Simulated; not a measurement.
# Ag2Zr2, PBE: a self-consistent calculation at fixed positions

Program: an electronic-structure code (development build), plane waves with its own PAW datasets. The cell is strained, with displaced atoms. It was generated, and needn't be a real material.

## Input

Lengths are in Å, energies in eV and positions fractional. Keys for the starting density, mixing and convergence are left out.

```yaml
crystal:
  lattice:
    - [3.367439, 0.122479, -0.08887]
    - [0.122479, 3.448786, 0.059798]
    - [-0.169207, 0.113855, 6.688492]
  atoms:
    - { symbol: Ag, position: [0.088148, 0.503555, 0.099297] }
    - { symbol: Ag, position: [0.474944, 0.982102, 0.894749] }
    - { symbol: Zr, position: [0.048414, 0.466738, 0.673931] }
    - { symbol: Zr, position: [0.45721, 0.972977, 0.336612] }
kpoints:
  mp_grid: { grid: [5, 5, 3], shift: [0.0, 0.0, 0.0] }
magnetization:
  spin_polarized: false
scf:
  occupations: { method: fermi_dirac }
  lower_state_search: "off"
hamiltonian:
  pseudopotentials: { kind: paw }
  xc: pbe
basis:
  ecutwfc: 420
```

## Result

- Free energy: -23547.7814 eV per cell, -5886.9454 eV per atom (its zero depends on the PAW datasets)
- Energy extrapolated to zero smearing: -23547.7323 eV per cell
- Valence electrons: 62
- k-points at the start of the run: 38
- Spin: not polarised

Electrons near each atom are the smooth valence density's integral over a sphere (radii in Å: Ag 1.40, Zr 1.40). The spheres may overlap, only waves up to 11 Å⁻¹ are summed, and the values aren't ionic charges.

| Atom | Electrons |
|---|---|
| Ag 1 | 18.42 |
| Ag 2 | 18.43 |
| Zr 3 | 10.07 |
| Zr 4 | 10.04 |

Long-wave Fourier components of the smooth valence density, as its integral over the cell times exp(-iG·r), in electrons:

| h k l | d, Å | Re | Im |
|---|---|---|---|
| 0 0 1 | 6.678 | 17.7 | 0.85 |
| 0 1 0 | 3.440 | -0.04 | 1.59 |
| 1 0 0 | 3.357 | -1.93 | -13.1 |
| 0 0 2 | 3.339 | 0.77 | 0.73 |
| 0 1 1 | 3.106 | 0.57 | 6.42 |
| 1 0 -1 | 3.066 | 1.68 | -1.33 |
| 0 1 -1 | 3.013 | -1.94 | -3.66 |
| 1 0 1 | 2.937 | -3.17 | -9.42 |
| 1 1 0 | 2.496 | -28.1 | 1.49 |
| 0 1 2 | 2.442 | -2.63 | 28.1 |
| 1 0 -2 | 2.434 | 3.50 | 24.9 |
| 0 1 -2 | 2.353 | 1.93 | -25.8 |
| 1 1 -1 | 2.348 | -13.7 | 4.56 |
| 1 1 1 | 2.328 | -7.62 | 1.56 |

This state isn't known to be the ground state.
